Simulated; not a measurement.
# S4GaCdIn, r2SCAN with spin-orbit coupling: a self-consistent calculation at fixed positions

Program: an electronic-structure code (development build), plane waves with its own PAW datasets. The cell is a crystal's, with a point defect. It was generated, and needn't be a real material.

## Input

Lengths are in Å, energies in eV and positions fractional. Keys for the starting density, mixing and convergence are left out.

```yaml
crystal:
  lattice:
    - [3.715063, 0.0893, -0.023917]
    - [-1.780195, 3.319089, 0.032005]
    - [-0.077739, 0.075235, 12.670455]
  atoms:
    - { symbol: S, position: [0.009746, 0.99594, 0.340896] }
    - { symbol: S, position: [0.333036, 0.669921, 0.106205] }
    - { symbol: Ga, position: [0.32099, 0.658924, 0.283888] }
    - { symbol: S, position: [0.326401, 0.666502, 0.804155] }
    - { symbol: Cd, position: [0.991942, 0.004349, 0.5364] }
    - { symbol: S, position: [0.680488, 0.337563, 0.921283] }
    - { symbol: In, position: [0.348047, 0.670968, 0.612353] }
kpoints:
  mp_grid: { grid: [5, 5, 2], shift: [0.5, 0.5, 0.5] }
magnetization:
  noncollinear: true
  spin_orbit: true
scf:
  occupations: { method: methfessel_paxton, width: 0.2458 }
hamiltonian:
  pseudopotentials: { kind: paw_fr }
  xc: r2scan
basis:
  ecutwfc: 500
```

## Result

- Free energy: -21267.8649 eV per cell, -3038.2664 eV per atom (its zero depends on the PAW datasets)
- Energy extrapolated to zero smearing: -21267.8687 eV per cell
- Valence electrons: 70
- k-points at the start of the run: 25
- Spin: spinor wavefunctions, with every site's spin moment under 0.01 μB

Electrons near each atom are the smooth valence density's integral over a sphere (radii in Å: S 1.32, Ga 1.40, Cd 1.40, In 1.40). The spheres may overlap, only waves up to 11 Å⁻¹ are summed, and the values aren't ionic charges.

| Atom | Electrons |
|---|---|
| S 1 | 5.54 |
| S 2 | 5.06 |
| Ga 3 | 12.31 |
| S 4 | 5.08 |
| Cd 5 | 19.30 |
| S 6 | 4.81 |
| In 7 | 11.98 |

Long-wave Fourier components of the smooth valence density, as the integral over the cell of the density times exp(-iG·r), in electrons:

| h k l | d, Å | Re | Im |
|---|---|---|---|
| 0 0 1 | 12.669 | -22.7 | -0.06 |
| 0 0 2 | 6.335 | 5.37 | -7.57 |
| 0 0 3 | 4.223 | -2.16 | 24.4 |
| 0 1 0 | 3.361 | 3.95 | 17.8 |
| 1 0 0 | 3.316 | 4.47 | -17.3 |
| 0 1 1 | 3.258 | -10.5 | -4.02 |
| 0 1 -1 | 3.239 | -17.9 | -8.05 |
| 1 0 -1 | 3.212 | -8.68 | 4.84 |
| 1 0 1 | 3.204 | -18.1 | 6.40 |
| 1 -1 0 | 3.186 | 4.01 | 18.3 |
| 0 0 4 | 3.167 | 2.13 | -24.2 |
| 1 -1 -1 | 3.103 | -17.1 | -9.34 |
| 1 -1 1 | 3.078 | -10.9 | -5.11 |
| 0 1 2 | 2.984 | 20.5 | -11.2 |

A later search on this cell and these settings reached a lower state, so the state above isn't the ground state.
